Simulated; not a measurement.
# MgBeCr2F4, PBE: a self-consistent calculation at fixed positions

Program: an electronic-structure code (development build), plane waves with its own PAW datasets. The cell is a crystal's, with a point defect. It was generated, and needn't be a real material.

## Input

Lengths are in Å, energies in eV and positions fractional. Keys for the starting density, mixing and convergence are left out.

```yaml
crystal:
  lattice:
    - [3.408978, -0.012639, -0.004371]
    - [-0.014222, 3.842561, 0.008275]
    - [-0.009688, 0.016299, 7.546476]
  atoms:
    - { symbol: Mg, position: [0.238076, 0.786443, 0.307531] }
    - { symbol: Be, position: [0.754365, 0.280079, 0.68073] }
    - { symbol: Cr, position: [0.768074, 0.256174, 0.095765] }
    - { symbol: Cr, position: [0.245063, 0.747999, 0.890138] }
    - { symbol: F, position: [0.704056, 0.779381, 0.064952] }
    - { symbol: F, position: [0.199745, 0.289711, 0.945203] }
    - { symbol: F, position: [0.703896, 0.198298, 0.342994] }
    - { symbol: F, position: [0.235901, 0.755313, 0.668648] }
kpoints:
  mp_grid: { grid: [5, 5, 3], shift: [0.5, 0.5, 0.5] }
magnetization:
  spin_polarized: false
scf:
  occupations: { method: gaussian, width: 0.0228 }
  lower_state_search: "off"
hamiltonian:
  pseudopotentials: { kind: paw }
  xc: pbe
basis:
  ecutwfc: 420
```

## Result

- Free energy: -11996.6004 eV per cell, -1499.5751 eV per atom (its zero depends on the PAW datasets)
- Energy extrapolated to zero smearing: -11996.5990 eV per cell
- Valence electrons: 68
- k-points at the start of the run: 38
- Spin: not polarised

Electrons near each atom are the smooth valence density's integral over a sphere (radii in Å: Mg 1.40, Be 1.31, Cr 1.40, F 0.96). The spheres may overlap, only waves up to 11 Å⁻¹ are summed, and the values aren't ionic charges.

| Atom | Electrons |
|---|---|
| Mg 1 | 8.82 |
| Be 2 | 1.19 |
| Cr 3 | 14.25 |
| Cr 4 | 14.62 |
| F 5 | 6.83 |
| F 6 | 6.87 |
| F 7 | 6.72 |
| F 8 | 6.78 |

Long-wave Fourier components of the smooth valence density, as its integral over the cell times exp(-iG·r), in electrons:

| h k l | d, Å | Re | Im |
|---|---|---|---|
| 0 0 1 | 7.546 | 22.2 | -6.39 |
| 0 1 0 | 3.842 | 2.77 | 7.07 |
| 0 0 2 | 3.773 | 2.52 | 4.84 |
| 0 1 1 | 3.430 | -12.9 | -6.47 |
| 0 1 -1 | 3.418 | 7.99 | 1.09 |
| 1 0 0 | 3.409 | 1.08 | -6.94 |
| 1 0 -1 | 3.110 | -15.5 | 0.62 |
| 1 0 1 | 3.104 | 19.0 | 4.35 |
| 0 1 2 | 2.698 | -7.95 | -6.28 |
| 0 1 -2 | 2.686 | 3.40 | -8.46 |
| 1 -1 0 | 2.559 | -24.5 | 2.97 |
| 1 1 0 | 2.541 | 22.4 | 0.36 |
| 1 0 -2 | 2.533 | -17.5 | 6.58 |
| 1 0 2 | 2.526 | 18.5 | 6.37 |

This state isn't known to be the ground state.
